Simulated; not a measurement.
# Rh3Re, r2SCAN: a self-consistent calculation at fixed positions

Program: an electronic-structure code (development build), plane waves with its own PAW datasets. The cell is a known structure type with other elements put in, at an estimated volume. It was generated, and needn't be a real material.

## Input

Lengths are in Å, energies in eV and positions fractional. Keys for the starting density, mixing and convergence are left out.

```yaml
crystal:
  lattice:
    - [3.76782255, 0.0, 0.0]
    - [0.0, 3.76782255, 0.0]
    - [0.0, 0.0, 3.76782255]
  atoms:
    - { symbol: Rh, position: [0.0, 0.5, 0.5] }
    - { symbol: Rh, position: [0.5, 0.0, 0.5] }
    - { symbol: Rh, position: [0.5, 0.5, 0.0] }
    - { symbol: Re, position: [0.0, 0.0, 0.0] }
kpoints:
  mp_grid: { grid: [5, 5, 5], shift: [0.5, 0.5, 0.5] }
magnetization:
  spin_polarized: false
scf:
  occupations: { method: fermi_dirac, width: 0.065 }
  lower_state_search: "off"
hamiltonian:
  pseudopotentials: { kind: paw }
  xc: r2scan
basis:
  ecutwfc: 500
```

## Result

- Free energy: -30126.6071 eV per cell, -7531.6518 eV per atom (its zero depends on the PAW datasets)
- Energy extrapolated to zero smearing: -30126.5684 eV per cell
- Valence electrons: 66
- k-points at the start of the run: 10
- Spin: not polarised

Electrons near each atom are the smooth valence density's integral over a sphere (radii in Å: Rh 1.40, Re 1.40). The spheres may overlap, only waves up to 11 Å⁻¹ are summed, and the values aren't ionic charges.

| Atom | Electrons |
|---|---|
| Rh 1 | 16.69 |
| Rh 2 | 16.69 |
| Rh 3 | 16.69 |
| Re 4 | 13.84 |

Long-wave Fourier components of the smooth valence density, as its integral over the cell times exp(-iG·r), in electrons:

| h k l | d, Å | Re | Im |
|---|---|---|---|
| 0 0 1 | 3.768 | -2.48 | 0.00 |
| 0 1 0 | 3.768 | -2.48 | 0.00 |
| 1 0 0 | 3.768 | -2.48 | 0.00 |
| 0 1 1 | 2.664 | -2.46 | 0.00 |
| 0 1 -1 | 2.664 | -2.46 | 0.00 |
| 1 0 1 | 2.664 | -2.46 | 0.00 |
| 1 0 -1 | 2.664 | -2.46 | 0.00 |
| 1 1 0 | 2.664 | -2.46 | 0.00 |
| 1 -1 0 | 2.664 | -2.46 | 0.00 |
| 1 1 1 | 2.175 | 27.7 | 0.00 |
| 1 1 -1 | 2.175 | 27.7 | 0.00 |
| 1 -1 1 | 2.175 | 27.7 | 0.00 |
| 1 -1 -1 | 2.175 | 27.7 | 0.00 |
| 0 0 2 | 1.884 | 22.1 | 0.00 |

This state isn't known to be the ground state.
